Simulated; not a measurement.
# La2Ge4Si2Li, r2SCAN: a self-consistent calculation at fixed positions

Program: an electronic-structure code (development build), plane waves with its own PAW datasets. The cell is strained, with displaced atoms. It was generated, and needn't be a real material.

## Input

Lengths are in Å, energies in eV and positions fractional. Keys for the starting density, mixing and convergence are left out.

```yaml
crystal:
  lattice:
    - [4.175186, 0.000923, 0.000894]
    - [2.085247, -10.603998, -0.007048]
    - [-0.000943, -0.00311, -4.395241]
  atoms:
    - { symbol: La, position: [0.166359, 0.674111, 0.997376] }
    - { symbol: La, position: [0.818985, 0.329706, 0.999593] }
    - { symbol: Ge, position: [0.069398, 0.88537, 0.497006] }
    - { symbol: Ge, position: [0.937941, 0.113941, 0.506586] }
    - { symbol: Ge, position: [0.447036, 0.108456, 0.983017] }
    - { symbol: Ge, position: [0.562126, 0.883232, 0.99183] }
    - { symbol: Si, position: [0.286617, 0.424223, 0.520226] }
    - { symbol: Si, position: [0.717727, 0.567974, 0.502872] }
    - { symbol: Li, position: [0.019149, 0.997804, 0.979981] }
kpoints:
  mp_grid: { grid: [5, 2, 4], shift: [0.0, 0.5, 0.0] }
magnetization:
  spin_polarized: false
scf:
  occupations: { method: fermi_dirac }
  lower_state_search: "off"
hamiltonian:
  pseudopotentials: { kind: paw }
  xc: r2scan
basis:
  ecutwfc: 500
```

## Result

- Free energy: -31227.4932 eV per cell, -3469.7215 eV per atom (its zero depends on the PAW datasets)
- Energy extrapolated to zero smearing: -31227.4431 eV per cell
- Valence electrons: 89
- k-points at the start of the run: 20
- Spin: not polarised

Electrons near each atom are the smooth valence density's integral over a sphere (radii in Å: La 1.40, Ge 1.40, Si 1.40, Li 1.40). The spheres may overlap, only waves up to 11 Å⁻¹ are summed, and the values aren't ionic charges.

| Atom | Electrons |
|---|---|
| La 1 | 8.21 |
| La 2 | 8.21 |
| Ge 3 | 12.95 |
| Ge 4 | 12.94 |
| Ge 5 | 13.02 |
| Ge 6 | 13.04 |
| Si 7 | 3.19 |
| Si 8 | 3.18 |
| Li 9 | 3.63 |

Long-wave Fourier components of the smooth valence density, as its integral over the cell times exp(-iG·r), in electrons:

| h k l | d, Å | Re | Im |
|---|---|---|---|
| 0 1 0 | 10.604 | 27.8 | 0.57 |
| 0 2 0 | 5.302 | 4.24 | 0.65 |
| 0 0 1 | 4.395 | 10.9 | 2.83 |
| 1 0 0 | 4.097 | 6.46 | 0.14 |
| 1 1 0 | 4.096 | 8.41 | -0.41 |
| 0 1 1 | 4.062 | 1.13 | 2.13 |
| 0 1 -1 | 4.058 | -0.53 | -0.88 |
| 1 -1 0 | 3.596 | -7.27 | -0.66 |
| 1 2 0 | 3.594 | -5.42 | -0.80 |
| 0 3 0 | 3.535 | -11.3 | -1.28 |
| 0 2 1 | 3.386 | -3.60 | 0.97 |
| 0 2 -1 | 3.381 | -5.75 | -0.36 |
| 1 0 -1 | 2.998 | -29.9 | 1.84 |
| 1 1 -1 | 2.997 | -29.6 | 1.36 |

This state isn't known to be the ground state.
